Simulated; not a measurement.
# ClTb, r2SCAN: a self-consistent calculation at fixed positions

Program: an electronic-structure code (development build), plane waves with its own PAW datasets. The cell is a known structure type with other elements put in, at an estimated volume. It was generated, and needn't be a real material.

## Input

Lengths are in Å, energies in eV and positions fractional. Keys for the starting density, mixing and convergence are left out.

```yaml
crystal:
  lattice:
    - [3.708026, 0.0, 0.0]
    - [0.0, 3.708026, 0.0]
    - [0.0, 0.0, 3.708026]
  atoms:
    - { symbol: Cl, position: [0.0, 0.0, 0.0] }
    - { symbol: Tb, position: [0.5, 0.5, 0.5] }
kpoints:
  mp_grid: { grid: [5, 5, 5], shift: [0.5, 0.5, 0.5] }
magnetization:
  spin_polarized: false
scf:
  occupations: { method: fermi_dirac }
  lower_state_search: standard
hamiltonian:
  pseudopotentials: { kind: paw }
  xc: r2scan
basis:
  ecutwfc: 500
```

## Result

- Free energy: -11037.4053 eV per cell, -5518.7027 eV per atom (its zero depends on the PAW datasets)
- Energy extrapolated to zero smearing: -11037.2856 eV per cell
- Valence electrons: 26
- k-points at the start of the run: 63 (the crystal's symmetry wasn't imposed)
- Spin: not polarised

Electrons near each atom are the smooth valence density's integral over a sphere (radii in Å: Cl 1.28, Tb 1.40). The spheres may overlap, only waves up to 11 Å⁻¹ are summed, and the values aren't ionic charges.

| Atom | Electrons |
|---|---|
| Cl 1 | 6.21 |
| Tb 2 | 16.87 |

Long-wave Fourier components of the smooth valence density, as its integral over the cell times exp(-iG·r), in electrons:

| h k l | d, Å | Re | Im |
|---|---|---|---|
| 0 0 1 | 3.708 | -8.97 | 0.00 |
| 0 1 0 | 3.708 | -8.97 | 0.00 |
| 1 0 0 | 3.708 | -8.97 | 0.00 |
| 0 1 1 | 2.622 | 13.2 | 0.00 |
| 0 1 -1 | 2.622 | 13.2 | 0.00 |
| 1 0 1 | 2.622 | 13.2 | 0.00 |
| 1 0 -1 | 2.622 | 13.2 | 0.00 |
| 1 1 0 | 2.622 | 13.2 | 0.00 |
| 1 -1 0 | 2.622 | 13.2 | 0.00 |
| 1 1 1 | 2.141 | -6.70 | 0.00 |
| 1 1 -1 | 2.141 | -6.71 | 0.00 |
| 1 -1 1 | 2.141 | -6.71 | 0.00 |
| 1 -1 -1 | 2.141 | -6.71 | 0.00 |
| 0 0 2 | 1.854 | 8.09 | 0.00 |

This state isn't known to be the ground state.
